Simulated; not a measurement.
# F6VRb2, PBE: a self-consistent calculation at fixed positions

Program: an electronic-structure code (development build), plane waves with its own PAW datasets. The cell is a known structure type with other elements put in, at an estimated volume. It was generated, and needn't be a real material.

## Input

Lengths are in Å, energies in eV and positions fractional. Keys for the starting density, mixing and convergence are left out.

```yaml
crystal:
  lattice:
    - [0.0, 4.48628152, 4.48628152]
    - [4.48628152, 0.0, 4.48628152]
    - [4.48628152, 4.48628152, 0.0]
  atoms:
    - { symbol: F, position: [0.79, 0.21, 0.21] }
    - { symbol: F, position: [0.21, 0.79, 0.21] }
    - { symbol: F, position: [0.21, 0.79, 0.79] }
    - { symbol: F, position: [0.79, 0.21, 0.79] }
    - { symbol: F, position: [0.21, 0.21, 0.79] }
    - { symbol: F, position: [0.79, 0.79, 0.21] }
    - { symbol: V, position: [0.0, 0.0, 0.0] }
    - { symbol: Rb, position: [0.25, 0.25, 0.25] }
    - { symbol: Rb, position: [0.75, 0.75, 0.75] }
kpoints:
  mp_grid: { grid: [4, 4, 4], shift: [0.0, 0.0, 0.0] }
magnetization:
  spin_polarized: true
  magnetic_field: 26.38
scf:
  occupations: { method: fermi_dirac }
hamiltonian:
  pseudopotentials: { kind: paw }
  xc: pbe
basis:
  ecutwfc: 420
```

## Result

- Free energy: -14307.2225 eV per cell, -1589.6914 eV per atom (its zero depends on the PAW datasets)
- Energy extrapolated to zero smearing: -14307.1277 eV per cell
- Valence electrons: 73
- k-points at the start of the run: 8
- Spin: collinear
- Total spin moment of the cell: about 1.0 μB

Electrons near each atom are the smooth valence density's integral over a sphere (radii in Å: F 0.96, V 1.40, Rb 1.40). The spheres may overlap, only waves up to 11 Å⁻¹ are summed, and the values aren't ionic charges. The spin moments are the program's own, from other spheres that don't overlap.

| Atom | Electrons | Spin moment, μB |
|---|---|---|
| F 1 | 6.69 | 0.00 |
| F 2 | 6.69 | 0.00 |
| F 3 | 6.69 | 0.00 |
| F 4 | 6.69 | 0.00 |
| F 5 | 6.69 | 0.00 |
| F 6 | 6.69 | 0.00 |
| V 7 | 13.45 | 0.79 |
| Rb 8 | 7.43 | 0.00 |
| Rb 9 | 7.43 | 0.00 |

Long-wave Fourier components of the smooth valence density, as its integral over the cell times exp(-iG·r), in electrons:

| h k l | d, Å | Re | Im |
|---|---|---|---|
| 0 0 1 | 5.180 | 20.3 | 0.00 |
| 0 1 0 | 5.180 | 20.3 | 0.00 |
| 1 0 0 | 5.180 | 20.3 | 0.00 |
| 1 1 1 | 5.180 | 20.3 | 0.00 |
| 0 1 1 | 4.486 | 12.3 | 0.00 |
| 1 0 1 | 4.486 | 12.3 | 0.00 |
| 1 1 0 | 4.486 | 12.3 | 0.00 |
| 0 1 -1 | 3.172 | 8.85 | 0.00 |
| 1 0 -1 | 3.172 | 8.85 | 0.00 |
| 1 1 2 | 3.172 | 8.85 | 0.00 |
| 1 -1 0 | 3.172 | 8.85 | 0.00 |
| 1 2 1 | 3.172 | 8.85 | 0.00 |
| 2 1 1 | 3.172 | 8.85 | 0.00 |
| 0 1 2 | 2.705 | 5.57 | 0.00 |

This state isn't known to be the ground state.
